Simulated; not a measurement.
# Sr4Bi4Zn2, PBE: a self-consistent calculation at fixed positions

Program: an electronic-structure code (development build), plane waves with its own PAW datasets. The cell is a known structure type with other elements put in, at an estimated volume. It was generated, and needn't be a real material.

## Input

Lengths are in Å, energies in eV and positions fractional. Keys for the starting density, mixing and convergence are left out.

```yaml
crystal:
  lattice:
    - [0.0, 0.0, 6.868168]
    - [6.939379, -3.526609, 3.434084]
    - [6.939379, 3.526609, -3.434084]
  atoms:
    - { symbol: Sr, position: [0.29327, 0.07086, 0.6574] }
    - { symbol: Sr, position: [0.70673, 0.92914, 0.3426] }
    - { symbol: Sr, position: [0.20673, 0.6574, 0.07086] }
    - { symbol: Sr, position: [0.79327, 0.3426, 0.92914] }
    - { symbol: Bi, position: [0.28871, 0.82502, 0.40244] }
    - { symbol: Bi, position: [0.71129, 0.17498, 0.59756] }
    - { symbol: Bi, position: [0.21129, 0.40244, 0.82502] }
    - { symbol: Bi, position: [0.78871, 0.59756, 0.17498] }
    - { symbol: Zn, position: [0.25, 0.5, 0.5] }
    - { symbol: Zn, position: [0.75, 0.5, 0.5] }
kpoints:
  mp_grid: { grid: [4, 3, 3], shift: [0.5, 0.5, 0.5] }
magnetization:
  spin_polarized: false
scf:
  occupations: { method: fermi_dirac }
  lower_state_search: "off"
hamiltonian:
  pseudopotentials: { kind: paw }
  xc: pbe
basis:
  ecutwfc: 420
```

## Result

- Free energy: -70408.0551 eV per cell, -7040.8055 eV per atom (its zero depends on the PAW datasets)
- Energy extrapolated to zero smearing: -70408.0425 eV per cell
- Valence electrons: 124
- k-points at the start of the run: 12
- Spin: not polarised

Electrons near each atom are the smooth valence density's integral over a sphere (radii in Å: Sr 1.40, Bi 1.40, Zn 1.40). The spheres may overlap, only waves up to 11 Å⁻¹ are summed, and the values aren't ionic charges.

| Atom | Electrons |
|---|---|
| Sr 1 | 8.00 |
| Sr 2 | 8.00 |
| Sr 3 | 8.00 |
| Sr 4 | 8.00 |
| Bi 5 | 13.01 |
| Bi 6 | 13.01 |
| Bi 7 | 13.01 |
| Bi 8 | 13.01 |
| Zn 9 | 11.27 |
| Zn 10 | 11.27 |

Long-wave Fourier components of the smooth valence density, as its integral over the cell times exp(-iG·r), in electrons:

| h k l | d, Å | Re | Im |
|---|---|---|---|
| 0 1 1 | 6.939 | 25.1 | 0.00 |
| 0 0 1 | 6.288 | -25.5 | 0.00 |
| 0 1 0 | 6.288 | -25.5 | 0.00 |
| 1 0 -2 | 4.014 | -16.4 | 0.00 |
| 1 1 1 | 4.014 | -16.4 | 0.00 |
| 1 2 0 | 4.014 | 16.4 | 0.00 |
| 1 -1 -1 | 4.014 | 16.4 | 0.00 |
| 0 1 2 | 3.868 | -18.8 | 0.00 |
| 0 2 1 | 3.868 | -18.8 | 0.00 |
| 0 1 -1 | 3.527 | -33.3 | 0.00 |
| 0 2 2 | 3.470 | -37.7 | 0.00 |
| 2 1 -1 | 3.434 | 39.6 | 0.00 |
| 0 0 2 | 3.144 | 15.3 | 0.00 |
| 0 2 0 | 3.144 | 15.3 | 0.00 |

This state isn't known to be the ground state.
